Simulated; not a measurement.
# Pd2DyGa, LDA with spin-orbit coupling: a self-consistent calculation at fixed positions

Program: an electronic-structure code (development build), plane waves with its own PAW datasets. The cell is a known structure type with other elements put in, then strained and with its atoms displaced. It was generated, and needn't be a real material.

## Input

Lengths are in Å, energies in eV and positions fractional. Keys for the starting density, mixing and convergence are left out.

```yaml
crystal:
  lattice:
    - [0.002132, 3.230638, 3.229895]
    - [3.231475, -0.000848, 3.232875]
    - [3.230695, 3.232837, -6.7e-05]
  atoms:
    - { symbol: Pd, position: [0.347132, 0.216612, 0.193076], spin: 1, spin_axis: [0.70687, 0.70734, -1.0e-05] }
    - { symbol: Pd, position: [0.724794, 0.73473, 0.802185], spin: 1, spin_axis: [0.70687, 0.70734, -1.0e-05] }
    - { symbol: Dy, position: [0.521709, 0.466887, 0.521347], spin: 5, spin_axis: [0.70687, 0.70734, -1.0e-05] }
    - { symbol: Ga, position: [0.034353, 0.929927, 0.026673] }
kpoints:
  mp_grid: { grid: [5, 5, 5], shift: [0.0, 0.0, 0.0] }
magnetization:
  noncollinear: true
  spin_orbit: true
scf:
  occupations: { method: gaussian, width: 0.0221 }
hamiltonian:
  pseudopotentials: { kind: paw_fr }
  xc: lda
basis:
  ecutwfc: 420
```

## Result

- Free energy: -27805.0060 eV per cell, -6951.2515 eV per atom (its zero depends on the PAW datasets)
- Energy extrapolated to zero smearing: -27805.0047 eV per cell
- Valence electrons: 69
- k-points at the start of the run: 125
- Spin: spinor wavefunctions
- Total spin moment of the cell: about (2.2, 3.5, -2.4) μB

Electrons near each atom are the smooth valence density's integral over a sphere (radii in Å: Pd 1.40, Dy 1.40, Ga 1.40). The spheres may overlap, only waves up to 11 Å⁻¹ are summed, and the values aren't ionic charges. The spin moments are the program's own, under a smooth weight round each atom that overlaps its neighbours', so an atom can show some of a neighbour's spin and they needn't add up to the total.

| Atom | Electrons | Spin moment (x, y, z), μB |
|---|---|---|
| Pd 1 | 17.52 | 0.03, 0.04, -0.03 |
| Pd 2 | 17.49 | 0.03, 0.04, -0.03 |
| Dy 3 | 18.13 | 2.08, 3.32, -2.27 |
| Ga 4 | 12.09 | 0.01, 0.01, -0.01 |

Long-wave Fourier components of the smooth valence density, as its integral over the cell times exp(-iG·r), in electrons:

| h k l | d, Å | Re | Im |
|---|---|---|---|
| 0 1 0 | 3.733 | -3.47 | 1.56 |
| 0 0 1 | 3.732 | 4.74 | 0.39 |
| 1 1 1 | 3.732 | -4.74 | 1.50 |
| 1 0 0 | 3.728 | -14.3 | 2.07 |
| 1 0 1 | 3.232 | -2.56 | -1.93 |
| 1 1 0 | 3.231 | -0.84 | 4.78 |
| 0 1 1 | 3.230 | -0.06 | -0.26 |
| 0 1 -1 | 2.286 | 32.4 | 10.0 |
| 1 2 1 | 2.285 | 34.1 | 6.74 |
| 1 1 2 | 2.285 | 33.8 | -3.49 |
| 1 -1 0 | 2.284 | 30.2 | -13.9 |
| 2 1 1 | 2.284 | 33.1 | -7.80 |
| 1 0 -1 | 2.283 | 30.3 | -3.54 |
| 1 2 0 | 1.950 | 1.23 | 2.22 |

This state isn't known to be the ground state. An open f shell has many self-consistent states, and a run often ends in a higher one.
